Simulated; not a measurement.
# AlCu2Ti, a composed functional: a self-consistent calculation at fixed positions

Program: an electronic-structure code (development build), plane waves with its own PAW datasets. The cell is a crystal's, with a point defect. It was generated, and needn't be a real material.

## Input

Lengths are in Å, energies in eV and positions fractional. Keys for the starting density, mixing and convergence are left out.

```yaml
crystal:
  lattice:
    - [-0.021334, 3.03463, 3.109837]
    - [3.102645, 0.00672, 3.081784]
    - [3.096729, 3.000662, 0.012635]
  atoms:
    - { symbol: Al, position: [0.959643, 0.958256, 0.058076] }
    - { symbol: Cu, position: [0.455774, 0.441168, 0.588619], spin: 1.0 }
    - { symbol: Cu, position: [0.251217, 0.294739, 0.238411], spin: 1.0 }
    - { symbol: Ti, position: [0.733155, 0.754779, 0.745263], spin: 1.0 }
kpoints:
  mp_grid: { grid: [3, 3, 3], shift: [0, 0, 0] }
magnetization:
  spin_polarized: true
scf:
  occupations: { method: gaussian, width: 0.0126 }
  lower_state_search: full
hamiltonian:
  pseudopotentials: { kind: paw }
  xc: { exchange: pbesol, correlation: pbesol, exx: { coeff: 0.068 } }
basis:
  ecutwfc: 420
```

## Result

The hybrid ran on the mesh above. Its free energy and density were then corrected to a 5×5×5 mesh, by adding the change that a PBEsol run showed between the two meshes.

- Free energy: -16183.9648 eV per cell, -4045.9912 eV per atom (its zero depends on the PAW datasets)
- Valence electrons: 53
- Spin: collinear
- Total spin moment of the cell: about 0.1 μB

Electrons near each atom are the smooth valence density's integral over a sphere (radii in Å: Al 1.40, Cu 1.40, Ti 1.40). The spheres may overlap, only waves up to 11 Å⁻¹ are summed, and the values aren't ionic charges. The spin moments are the program's own, from other spheres that don't overlap.

| Atom | Electrons | Spin moment, μB |
|---|---|---|
| Al 1 | 2.34 | 0.01 |
| Cu 2 | 18.74 | 0.01 |
| Cu 3 | 18.73 | 0.02 |
| Ti 4 | 10.96 | 0.14 |

Long-wave Fourier components of the smooth valence density, as the integral over the cell of the density times exp(-iG·r), in electrons:

| h k l | d, Å | Re | Im |
|---|---|---|---|
| 1 0 0 | 3.578 | -15.1 | -11.5 |
| 1 1 1 | 3.545 | -10.4 | 5.82 |
| 0 1 0 | 3.534 | -17.7 | -12.2 |
| 0 0 1 | 3.525 | -11.5 | 0.50 |
| 0 1 1 | 3.110 | -6.81 | 0.23 |
| 1 1 0 | 3.089 | -9.30 | 12.9 |
| 1 0 1 | 3.014 | -7.22 | -6.07 |
| 1 0 -1 | 2.197 | 25.5 | 8.41 |
| 1 2 1 | 2.187 | 26.7 | -0.01 |
| 1 -1 0 | 2.174 | 28.8 | 2.86 |
| 2 1 1 | 2.172 | 28.1 | 2.77 |
| 1 1 2 | 2.155 | 27.7 | -6.39 |
| 0 1 -1 | 2.143 | 23.4 | 5.05 |
| 1 -1 -1 | 1.878 | -11.4 | 1.25 |

This state isn't known to be the ground state. The atoms' spin moments are those before the correction to the finer mesh.
